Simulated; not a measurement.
# ThPd2Ge2, PBE: a self-consistent calculation at fixed positions

Program: an electronic-structure code (development build), plane waves with its own PAW datasets. The cell is strained, with displaced atoms. It was generated, and needn't be a real material.

## Input

Lengths are in Å, energies in eV and positions fractional. Keys for the starting density, mixing and convergence are left out.

```yaml
crystal:
  lattice:
    - [-0.009298, 4.399812, -0.001895]
    - [4.407506, -0.009298, -0.001003]
    - [2.200284, 2.197486, -5.181277]
  atoms:
    - { symbol: Th, position: [0.014466, 0.01808, 0.98546] }
    - { symbol: Pd, position: [0.77165, 0.321048, 0.477852] }
    - { symbol: Pd, position: [0.233143, 0.746224, 0.512102] }
    - { symbol: Ge, position: [0.406763, 0.334552, 0.201054] }
    - { symbol: Ge, position: [0.617939, 0.596942, 0.776992] }
kpoints:
  mp_grid: { grid: [5, 5, 4], shift: [0.0, 0.0, 0.0] }
magnetization:
  spin_polarized: false
scf:
  occupations: { method: fermi_dirac }
  lower_state_search: "off"
hamiltonian:
  pseudopotentials: { kind: paw }
  xc: pbe
basis:
  ecutwfc: 420
```

## Result

- Free energy: -35772.4793 eV per cell, -7154.4959 eV per atom (its zero depends on the PAW datasets)
- Energy extrapolated to zero smearing: -35772.4412 eV per cell
- Valence electrons: 76
- k-points at the start of the run: 51
- Spin: not polarised

Electrons near each atom are the smooth valence density's integral over a sphere (radii in Å: Th 1.40, Pd 1.40, Ge 1.40). The spheres may overlap, only waves up to 11 Å⁻¹ are summed, and the values aren't ionic charges.

| Atom | Electrons |
|---|---|
| Th 1 | 8.45 |
| Pd 2 | 17.32 |
| Pd 3 | 17.34 |
| Ge 4 | 13.26 |
| Ge 5 | 13.33 |

Long-wave Fourier components of the smooth valence density, as its integral over the cell times exp(-iG·r), in electrons:

| h k l | d, Å | Re | Im |
|---|---|---|---|
| 0 0 1 | 5.180 | -17.1 | 0.14 |
| 0 1 1 | 4.056 | -9.13 | -6.29 |
| 0 1 0 | 4.055 | -15.2 | -2.60 |
| 1 0 1 | 4.051 | -11.8 | 0.15 |
| 1 0 0 | 4.048 | -8.09 | 0.76 |
| 1 -1 0 | 3.120 | -0.71 | -10.2 |
| 1 1 1 | 3.107 | 0.25 | 8.07 |
| 0 1 2 | 2.719 | 7.07 | 1.89 |
| 0 1 -1 | 2.718 | 19.8 | -0.91 |
| 1 0 2 | 2.718 | 8.50 | 0.64 |
| 1 0 -1 | 2.715 | 5.47 | -1.41 |
| 1 -1 1 | 2.673 | 24.2 | 4.67 |
| 1 -1 -1 | 2.672 | 30.2 | 0.80 |
| 1 1 2 | 2.666 | 30.0 | -1.58 |

This state isn't known to be the ground state.
